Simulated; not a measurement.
# ZrMg, PBE: a self-consistent calculation at fixed positions

Program: an electronic-structure code (development build), plane waves with its own PAW datasets. The cell is a known structure type with other elements put in, then strained and with its atoms displaced. It was generated, and needn't be a real material.

## Input

Lengths are in Å, energies in eV and positions fractional. Keys for the starting density, mixing and convergence are left out.

```yaml
crystal:
  lattice:
    - [3.469275, 0.027371, 0.000649]
    - [0.027371, 3.486341, -0.008686]
    - [0.000649, -0.008686, 3.480881]
  atoms:
    - { symbol: Zr, position: [0.991753, 0.064684, 0.028188] }
    - { symbol: Mg, position: [0.406662, 0.521317, 0.46628] }
kpoints:
  mp_grid: { grid: [5, 5, 5], shift: [0.0, 0.0, 0.0] }
magnetization:
  spin_polarized: false
scf:
  occupations: { method: fermi_dirac }
  lower_state_search: "off"
hamiltonian:
  pseudopotentials: { kind: paw }
  xc: pbe
basis:
  ecutwfc: 420
```

## Result

- Free energy: -6107.0098 eV per cell, -3053.5049 eV per atom (its zero depends on the PAW datasets)
- Energy extrapolated to zero smearing: -6106.9891 eV per cell
- Valence electrons: 22
- k-points at the start of the run: 63
- Spin: not polarised

Electrons near each atom are the smooth valence density's integral over a sphere (radii in Å: Zr 1.40, Mg 1.40). The spheres may overlap, only waves up to 11 Å⁻¹ are summed, and the values aren't ionic charges.

| Atom | Electrons |
|---|---|
| Zr 1 | 10.01 |
| Mg 2 | 9.24 |

Long-wave Fourier components of the smooth valence density, as its integral over the cell times exp(-iG·r), in electrons:

| h k l | d, Å | Re | Im |
|---|---|---|---|
| 0 1 0 | 3.486 | -1.21 | -1.74 |
| 0 0 1 | 3.481 | -0.65 | -2.85 |
| 1 0 0 | 3.469 | 0.55 | -3.89 |
| 1 1 0 | 2.478 | 10.1 | 1.27 |
| 0 1 -1 | 2.469 | 10.5 | -3.21 |
| 1 0 1 | 2.458 | 8.92 | 4.06 |
| 0 1 1 | 2.457 | 10.1 | -1.95 |
| 1 0 -1 | 2.457 | 10.4 | 3.37 |
| 1 -1 0 | 2.440 | 8.79 | 6.19 |
| 1 1 -1 | 2.022 | -2.38 | -1.93 |
| 1 1 1 | 2.016 | -1.71 | -5.12 |
| 1 -1 1 | 2.002 | -0.35 | -3.68 |
| 1 -1 -1 | 1.994 | -2.43 | -0.91 |
| 0 2 0 | 1.743 | 6.76 | -3.18 |

This state isn't known to be the ground state.
